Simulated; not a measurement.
# Ba2Zn2F8, r2SCAN: a self-consistent calculation at fixed positions

Program: an electronic-structure code (development build), plane waves with its own PAW datasets. The cell is strained, with displaced atoms. It was generated, and needn't be a real material.

## Input

Lengths are in Å, energies in eV and positions fractional. Keys for the starting density, mixing and convergence are left out.

```yaml
crystal:
  lattice:
    - [4.219485, -0.165087, 0.149304]
    - [2.395893, -7.154062, 0.119765]
    - [-0.207712, 0.036209, -5.784149]
  atoms:
    - { symbol: Ba, position: [0.884188, 0.27654, 0.525025] }
    - { symbol: Ba, position: [0.116874, 0.697206, 0.037583] }
    - { symbol: Zn, position: [0.376063, 0.159123, 0.99887] }
    - { symbol: Zn, position: [0.614379, 0.849868, 0.488641] }
    - { symbol: F, position: [0.317903, 0.401647, 0.812671] }
    - { symbol: F, position: [0.699729, 0.582628, 0.312844] }
    - { symbol: F, position: [0.371674, 0.332504, 0.308419] }
    - { symbol: F, position: [0.685492, 0.642124, 0.798345] }
    - { symbol: F, position: [0.470988, 0.052374, 0.668974] }
    - { symbol: F, position: [0.498155, 0.944542, 0.165211] }
    - { symbol: F, position: [0.903333, 0.135761, 0.032708] }
    - { symbol: F, position: [0.107603, 0.835561, 0.47598] }
kpoints:
  mp_grid: { grid: [5, 3, 3], shift: [0.5, 0.5, 0.0] }
magnetization:
  spin_polarized: false
scf:
  occupations: { method: fermi_dirac }
  lower_state_search: "off"
hamiltonian:
  pseudopotentials: { kind: paw }
  xc: r2scan
basis:
  ecutwfc: 500
```

## Result

- Free energy: -25074.0904 eV per cell, -2089.5075 eV per atom (its zero depends on the PAW datasets)
- Energy extrapolated to zero smearing: -25074.0904 eV per cell
- Valence electrons: 100
- k-points at the start of the run: 23
- Spin: not polarised

Electrons near each atom are the smooth valence density's integral over a sphere (radii in Å: Ba 1.40, Zn 1.40, F 0.96). The spheres may overlap, only waves up to 11 Å⁻¹ are summed, and the values aren't ionic charges.

| Atom | Electrons |
|---|---|
| Ba 1 | 7.40 |
| Ba 2 | 7.41 |
| Zn 3 | 11.66 |
| Zn 4 | 11.76 |
| F 5 | 6.75 |
| F 6 | 6.74 |
| F 7 | 6.76 |
| F 8 | 6.74 |
| F 9 | 6.83 |
| F 10 | 6.81 |
| F 11 | 6.73 |
| F 12 | 6.73 |

Long-wave Fourier components of the smooth valence density, as its integral over the cell times exp(-iG·r), in electrons:

| h k l | d, Å | Re | Im |
|---|---|---|---|
| 0 1 0 | 7.055 | 9.94 | -0.97 |
| 0 0 1 | 5.773 | -0.40 | -3.38 |
| 0 1 -1 | 4.486 | -3.02 | -10.3 |
| 0 1 1 | 4.449 | 2.47 | -14.2 |
| 1 1 0 | 4.117 | -20.8 | 0.21 |
| 1 0 0 | 3.943 | -19.6 | -0.48 |
| 0 2 0 | 3.527 | -8.07 | -1.65 |
| 1 1 -1 | 3.471 | 0.89 | 10.3 |
| 1 0 -1 | 3.357 | -0.51 | -10.6 |
| 1 2 0 | 3.264 | -0.49 | -1.52 |
| 1 1 1 | 3.244 | -2.20 | 3.93 |
| 1 0 1 | 3.163 | 2.17 | -10.9 |
| 0 2 -1 | 3.021 | -4.14 | -26.6 |
| 1 -1 0 | 3.017 | 6.27 | -4.02 |

This state isn't known to be the ground state.
